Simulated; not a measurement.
# AgSn, r2SCAN: a self-consistent calculation at fixed positions

Program: an electronic-structure code (development build), plane waves with its own PAW datasets. The cell is a known structure type with other elements put in, at an estimated volume. It was generated, and needn't be a real material.

## Input

Lengths are in Å, energies in eV and positions fractional. Keys for the starting density, mixing and convergence are left out.

```yaml
crystal:
  lattice:
    - [0.0, 2.957491, 2.957491]
    - [2.957491, 0.0, 2.957491]
    - [2.957491, 2.957491, 0.0]
  atoms:
    - { symbol: Ag, position: [0.0, 0.0, 0.0] }
    - { symbol: Sn, position: [0.5, 0.5, 0.5] }
kpoints:
  mp_grid: { grid: [5, 5, 5], shift: [0.0, 0.0, 0.0] }
magnetization:
  spin_polarized: false
scf:
  occupations: { method: fermi_dirac }
  lower_state_search: "off"
hamiltonian:
  pseudopotentials: { kind: paw }
  xc: r2scan
basis:
  ecutwfc: 500
```

## Result

- Free energy: -13641.9917 eV per cell, -6820.9958 eV per atom (its zero depends on the PAW datasets)
- Energy extrapolated to zero smearing: -13641.9687 eV per cell
- Valence electrons: 33
- k-points at the start of the run: 10
- Spin: not polarised

Electrons near each atom are the smooth valence density's integral over a sphere (radii in Å: Ag 1.40, Sn 1.40). The spheres may overlap, only waves up to 11 Å⁻¹ are summed, and the values aren't ionic charges.

| Atom | Electrons |
|---|---|
| Ag 1 | 18.04 |
| Sn 2 | 12.10 |

Long-wave Fourier components of the smooth valence density, as its integral over the cell times exp(-iG·r), in electrons:

| h k l | d, Å | Re | Im |
|---|---|---|---|
| 0 0 1 | 3.415 | 4.77 | 0.00 |
| 0 1 0 | 3.415 | 4.77 | 0.00 |
| 1 0 0 | 3.415 | 4.77 | 0.00 |
| 1 1 1 | 3.415 | 4.77 | 0.00 |
| 0 1 1 | 2.958 | 20.5 | 0.00 |
| 1 0 1 | 2.958 | 20.5 | 0.00 |
| 1 1 0 | 2.958 | 20.5 | 0.00 |
| 0 1 -1 | 2.091 | 14.4 | 0.00 |
| 1 0 -1 | 2.091 | 14.4 | 0.00 |
| 1 1 2 | 2.091 | 14.4 | 0.00 |
| 1 2 1 | 2.091 | 14.4 | 0.00 |
| 1 -1 0 | 2.091 | 14.4 | 0.00 |
| 2 1 1 | 2.091 | 14.4 | 0.00 |
| 0 1 2 | 1.783 | 2.59 | 0.00 |

This state isn't known to be the ground state.
